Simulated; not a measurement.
# EuSe, a composed functional: a self-consistent calculation at fixed positions

Program: an electronic-structure code (development build), plane waves with its own PAW datasets. The cell is a known structure type with other elements put in, then strained and with its atoms displaced. It was generated, and needn't be a real material.

## Input

Lengths are in Å, energies in eV and positions fractional. Keys for the starting density, mixing and convergence are left out.

```yaml
crystal:
  lattice:
    - [0.052304, 3.034276, 3.079872]
    - [2.978455, 0.061653, 3.070523]
    - [3.043183, 3.089655, -0.003075]
  atoms:
    - { symbol: Eu, position: [0.027719, 0.055781, 0.050993], spin: 7.0 }
    - { symbol: Se, position: [0.495199, 0.526786, 0.529536] }
kpoints:
  mp_grid: { grid: [3, 3, 3], shift: [0, 0, 0] }
magnetization:
  spin_polarized: true
scf:
  occupations: { method: gaussian, width: 0.0181 }
hamiltonian:
  pseudopotentials: { kind: paw }
  xc: { exchange: pbe, correlation: pbe, exx: { coeff: 0.316 } }
basis:
  ecutwfc: 420
```

## Result

The hybrid ran on the mesh above. Its free energy and density were then corrected to a 5×5×5 mesh, by adding the change that a PBE run showed between the two meshes.

- Free energy: -14242.6010 eV per cell, -7121.3005 eV per atom (its zero depends on the PAW datasets)
- Valence electrons: 33
- k-points at the start of the run: 14
- Spin: collinear
- Total spin moment of the cell: about 7.0 μB

Electrons near each atom are the smooth valence density's integral over a sphere (radii in Å: Eu 1.40, Se 1.40). The spheres may overlap, only waves up to 11 Å⁻¹ are summed, and the values aren't ionic charges. The spin moments are the program's own, from other spheres that don't overlap.

| Atom | Electrons | Spin moment, μB |
|---|---|---|
| Eu 1 | 14.90 | 6.87 |
| Se 2 | 15.21 | -0.05 |

Long-wave Fourier components of the smooth valence density, as its integral over the cell times exp(-iG·r), in electrons:

| h k l | d, Å | Re | Im |
|---|---|---|---|
| 0 0 1 | 3.547 | -1.33 | -1.28 |
| 1 1 1 | 3.542 | -4.10 | -4.51 |
| 1 0 0 | 3.459 | -1.14 | -2.27 |
| 0 1 0 | 3.445 | -1.48 | -1.77 |
| 1 1 0 | 3.077 | 19.8 | -6.56 |
| 1 0 1 | 3.029 | 19.7 | -6.41 |
| 0 1 1 | 2.983 | 17.9 | -9.85 |
| 1 1 2 | 2.168 | 10.0 | -10.4 |
| 2 1 1 | 2.161 | 11.6 | -8.25 |
| 0 1 -1 | 2.156 | 15.1 | -0.07 |
| 1 0 -1 | 2.146 | 14.8 | 2.75 |
| 1 2 1 | 2.137 | 9.75 | -10.2 |
| 1 -1 0 | 2.085 | 14.3 | 2.73 |
| 1 1 -1 | 1.855 | -1.84 | -1.43 |

This state isn't known to be the ground state.
